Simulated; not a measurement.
# K2Cu2Cl4, HSE06: a self-consistent calculation at fixed positions

Program: an electronic-structure code (development build), plane waves with its own PAW datasets. The cell is a known structure type with other elements put in, at an estimated volume. It was generated, and needn't be a real material.

## Input

Lengths are in Å, energies in eV and positions fractional. Keys for the starting density, mixing and convergence are left out.

```yaml
crystal:
  lattice:
    - [5.183123, 0.0, 0.0]
    - [2.591562, -6.968158, 0.0]
    - [0.0, 0.0, -6.428496]
  atoms:
    - { symbol: K, position: [0.3, 0.4, 0.75] }
    - { symbol: K, position: [0.7, 0.6, 0.25] }
    - { symbol: Cu, position: [0.0, 0.0, 0.75] }
    - { symbol: Cu, position: [0.0, 0.0, 0.25] }
    - { symbol: Cl, position: [0.106, 0.788, 0.0] }
    - { symbol: Cl, position: [0.894, 0.212, 0.5] }
    - { symbol: Cl, position: [0.894, 0.212, 0.0] }
    - { symbol: Cl, position: [0.106, 0.788, 0.5] }
kpoints:
  mp_grid: { grid: [2, 2, 2], shift: [0, 0, 0] }
magnetization:
  spin_polarized: false
scf:
  occupations: { method: fermi_dirac }
hamiltonian:
  pseudopotentials: { kind: paw }
  xc: hse06
basis:
  ecutwfc: 420
```

## Result

The hybrid ran on the mesh above. Its free energy and density were then corrected to a 4×3×3 mesh, by adding the change that a PBE run showed between the two meshes.

- Free energy: -20654.3354 eV per cell, -2581.7919 eV per atom (its zero depends on the PAW datasets)
- Valence electrons: 84
- k-points at the start of the run: 6
- Spin: not polarised

Electrons near each atom are the smooth valence density's integral over a sphere (radii in Å: K 1.40, Cu 1.40, Cl 1.28). The spheres may overlap, only waves up to 11 Å⁻¹ are summed, and the values aren't ionic charges.

| Atom | Electrons |
|---|---|
| K 1 | 7.81 |
| K 2 | 7.81 |
| Cu 3 | 19.11 |
| Cu 4 | 19.11 |
| Cl 5 | 6.42 |
| Cl 6 | 6.42 |
| Cl 7 | 6.42 |
| Cl 8 | 6.42 |

Long-wave Fourier components of the smooth valence density, as its integral over the cell times exp(-iG·r), in electrons:

| h k l | d, Å | Re | Im |
|---|---|---|---|
| 0 1 0 | 6.968 | 29.3 | 0.00 |
| 1 0 0 | 4.858 | 47.1 | 0.00 |
| 1 1 0 | 4.858 | 47.1 | 0.00 |
| 0 1 1 | 4.725 | 7.94 | 0.00 |
| 0 1 -1 | 4.725 | -7.94 | 0.00 |
| 1 0 1 | 3.876 | 11.6 | 0.00 |
| 1 0 -1 | 3.876 | -11.6 | 0.00 |
| 1 1 1 | 3.876 | -11.6 | 0.00 |
| 1 1 -1 | 3.876 | 11.6 | 0.00 |
| 0 2 0 | 3.484 | 19.2 | 0.00 |
| 1 -1 0 | 3.459 | 32.9 | 0.00 |
| 1 2 0 | 3.459 | 32.9 | 0.00 |
| 0 0 2 | 3.214 | -25.2 | 0.00 |
| 0 2 1 | 3.063 | -9.85 | 0.00 |

This state isn't known to be the ground state.
